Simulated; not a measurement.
# Se2CrKPBO4, PBE +U: a self-consistent calculation at fixed positions

Program: an electronic-structure code (development build), plane waves with its own PAW datasets. The cell is a stack of two films. It was generated, and needn't be a real material.

## Input

Lengths are in Å, energies in eV and positions fractional. Keys for the starting density, mixing and convergence are left out.

```yaml
crystal:
  lattice:
    - [4.011637, -8.0e-06, 1.7e-05]
    - [-2.005825, 3.579161, 3.2e-05]
    - [4.5e-05, 0.000117, 10.433147]
  atoms:
    - { symbol: Se, position: [0.71402, 0.149568, 0.497769] }
    - { symbol: Se, position: [0.039799, 0.8133, 0.282077] }
    - { symbol: Cr, position: [0.373434, 0.48632, 0.388887] }
    - { symbol: K, position: [0.709545, 0.152142, 0.095142] }
    - { symbol: P, position: [0.388564, 0.483397, 0.770154] }
    - { symbol: B, position: [0.075343, 0.834321, 0.670823] }
    - { symbol: O, position: [0.517492, 0.448288, 0.927361] }
    - { symbol: O, position: [0.701502, 0.586016, 0.659484] }
    - { symbol: O, position: [0.080226, 0.145733, 0.715512] }
    - { symbol: O, position: [0.260237, 0.74823, 0.767043] }
kpoints:
  mp_grid: { grid: [5, 5, 2], shift: [0.0, 0.5, 0.5] }
magnetization:
  spin_polarized: true
scf:
  occupations: { method: fermi_dirac }
hamiltonian:
  pseudopotentials: { kind: paw }
  xc: pbe
  hubbard:
    projectors: all-electron-ortho-atomic
    sites: [{ species: Cr, l: d, u_eff: 5.08 }]
basis:
  ecutwfc: 420
```

## Result

- Free energy: -19033.2618 eV per cell, -1903.3262 eV per atom (its zero depends on the PAW datasets)
- Energy extrapolated to zero smearing: -19033.2497 eV per cell
- Valence electrons: 87
- k-points at the start of the run: 25
- Spin: collinear
- Total spin moment of the cell: about 3.0 μB

Electrons near each atom are the smooth valence density's integral over a sphere (radii in Å: Se 1.40, Cr 1.40, K 1.40, P 1.39, B 1.15, O 0.95). The spheres may overlap, only waves up to 11 Å⁻¹ are summed, and the values aren't ionic charges. The spin moments are the program's own, from other spheres that don't overlap.

| Atom | Electrons | Spin moment, μB |
|---|---|---|
| Se 1 | 15.04 | -0.37 |
| Se 2 | 15.12 | -0.32 |
| Cr 3 | 13.16 | 3.57 |
| K 4 | 7.91 | -0.01 |
| P 5 | 9.85 | 0.00 |
| B 6 | 5.48 | 0.01 |
| O 7 | 5.62 | 0.00 |
| O 8 | 6.10 | -0.02 |
| O 9 | 6.25 | -0.01 |
| O 10 | 6.24 | 0.00 |

Eigenvalues of the Hubbard occupation matrices (spin up; spin down):

- Cr 3 3d: 0.68 0.75 0.98 0.99 0.99; 0.03 0.03 0.03 0.14 0.15

Long-wave Fourier components of the smooth valence density, as its integral over the cell times exp(-iG·r), in electrons:

| h k l | d, Å | Re | Im |
|---|---|---|---|
| 0 0 1 | 10.433 | -21.0 | -2.80 |
| 0 0 2 | 5.217 | -7.69 | 8.48 |
| 0 1 0 | 3.579 | -2.43 | -1.20 |
| 1 -1 0 | 3.500 | 2.66 | -1.75 |
| 1 0 0 | 3.500 | -2.43 | 2.90 |
| 0 0 3 | 3.478 | 6.57 | -9.97 |
| 0 1 1 | 3.385 | 3.49 | -1.68 |
| 0 1 -1 | 3.385 | -4.69 | 6.10 |
| 1 0 1 | 3.318 | -0.15 | -8.34 |
| 1 -1 -1 | 3.318 | 5.45 | -7.90 |
| 1 -1 1 | 3.318 | -3.49 | -2.83 |
| 1 0 -1 | 3.318 | -0.99 | 3.00 |
| 0 1 2 | 2.951 | -5.33 | -34.7 |
| 0 1 -2 | 2.951 | 4.76 | -11.0 |

This state isn't known to be the ground state.
